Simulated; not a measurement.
# F16Na4Au4, a composed functional: a self-consistent calculation at fixed positions

Program: an electronic-structure code (development build), plane waves with its own PAW datasets. The cell is disordered. It was generated, and needn't be a real material.

## Input

Lengths are in Å, energies in eV and positions fractional. Keys for the starting density, mixing and convergence are left out.

```yaml
crystal:
  lattice:
    - [6.734868, 0.252757, -0.555354]
    - [-0.938001, 7.613364, 0.278883]
    - [0.479943, 0.89562, 6.751957]
  atoms:
    - { symbol: F, position: [0.991232, 0.917553, 0.986188] }
    - { symbol: F, position: [0.061008, 0.136197, 0.618788] }
    - { symbol: F, position: [0.995238, 0.290478, 0.783879] }
    - { symbol: F, position: [0.601846, 0.415449, 0.988453] }
    - { symbol: F, position: [0.867244, 0.38513, 0.092155] }
    - { symbol: F, position: [0.686485, 0.605371, 0.176676] }
    - { symbol: F, position: [0.985081, 0.203275, 0.359232] }
    - { symbol: F, position: [0.472936, 0.398624, 0.227504] }
    - { symbol: F, position: [0.358662, 0.752081, 0.085438] }
    - { symbol: F, position: [0.783924, 0.134564, 0.878475] }
    - { symbol: F, position: [0.937285, 0.059281, 0.169799] }
    - { symbol: F, position: [0.236819, 0.503589, 0.214984] }
    - { symbol: F, position: [0.108855, 0.402654, 0.441298] }
    - { symbol: F, position: [0.252816, 0.873216, 0.866831] }
    - { symbol: F, position: [0.529865, 0.804222, 0.872613] }
    - { symbol: F, position: [0.634239, 0.841824, 0.144813] }
    - { symbol: Na, position: [0.274745, 0.532649, 0.836857] }
    - { symbol: Na, position: [0.723939, 0.962461, 0.547219] }
    - { symbol: Na, position: [0.732079, 0.384287, 0.516465] }
    - { symbol: Na, position: [0.310282, 0.055249, 0.280855] }
    - { symbol: Au, position: [0.03367, 0.71219, 0.448173] }
    - { symbol: Au, position: [0.842795, 0.648944, 0.856896] }
    - { symbol: Au, position: [0.433801, 0.157756, 0.828802] }
    - { symbol: Au, position: [0.44703, 0.666629, 0.412949] }
kpoints:
  mp_grid: { grid: [3, 3, 3], shift: [0.5, 0.5, 0.0] }
magnetization:
  spin_polarized: false
scf:
  occupations: { method: fermi_dirac }
  lower_state_search: "off"
hamiltonian:
  pseudopotentials: { kind: paw }
  xc:
    exchange: { pbe: { weight: 1.0, kappa: 0.725, mu: 0.207 } }
    correlation: { pbe: { weight: 1.0, beta: 0.0541 } }
basis:
  ecutwfc: 420
```

## Result

- Free energy: -71366.4778 eV per cell, -2973.6032 eV per atom (its zero depends on the PAW datasets)
- Energy extrapolated to zero smearing: -71366.0930 eV per cell
- Valence electrons: 224
- k-points at the start of the run: 14
- Spin: not polarised

Electrons near each atom are the smooth valence density's integral over a sphere (radii in Å: F 0.96, Na 1.40, Au 1.40). The spheres may overlap, only waves up to 11 Å⁻¹ are summed, and the values aren't ionic charges.

| Atom | Electrons |
|---|---|
| F 1 | 6.46 |
| F 2 | 6.50 |
| F 3 | 6.48 |
| F 4 | 6.52 |
| F 5 | 6.48 |
| F 6 | 6.54 |
| F 7 | 6.49 |
| F 8 | 6.54 |
| F 9 | 6.53 |
| F 10 | 6.48 |
| F 11 | 6.46 |
| F 12 | 6.51 |
| F 13 | 6.52 |
| F 14 | 6.51 |
| F 15 | 6.55 |
| F 16 | 6.51 |
| Na 17 | 8.20 |
| Na 18 | 8.18 |
| Na 19 | 8.19 |
| Na 20 | 8.12 |
| Au 21 | 17.55 |
| Au 22 | 17.44 |
| Au 23 | 17.46 |
| Au 24 | 17.59 |

Long-wave Fourier components of the smooth valence density, as the integral over the cell of the density times exp(-iG·r), in electrons:

| h k l | d, Å | Re | Im |
|---|---|---|---|
| 0 1 0 | 7.551 | -13.9 | 16.7 |
| 0 0 1 | 6.743 | 12.2 | -2.03 |
| 1 0 0 | 6.736 | 2.16 | 4.04 |
| 0 1 1 | 5.476 | 18.4 | 12.3 |
| 1 -1 0 | 5.261 | 2.29 | 6.47 |
| 1 1 0 | 4.821 | 5.68 | -11.8 |
| 1 0 1 | 4.784 | -24.6 | 14.6 |
| 1 0 -1 | 4.747 | -8.54 | 6.25 |
| 0 1 -1 | 4.677 | -4.89 | -14.5 |
| 1 -1 -1 | 4.374 | -13.3 | -5.42 |
| 1 1 1 | 4.135 | -13.0 | -24.6 |
| 1 -1 1 | 3.954 | 20.3 | -26.6 |
| 0 2 0 | 3.776 | -12.1 | -20.3 |
| 1 1 -1 | 3.739 | 7.41 | 14.6 |

This state isn't known to be the ground state.
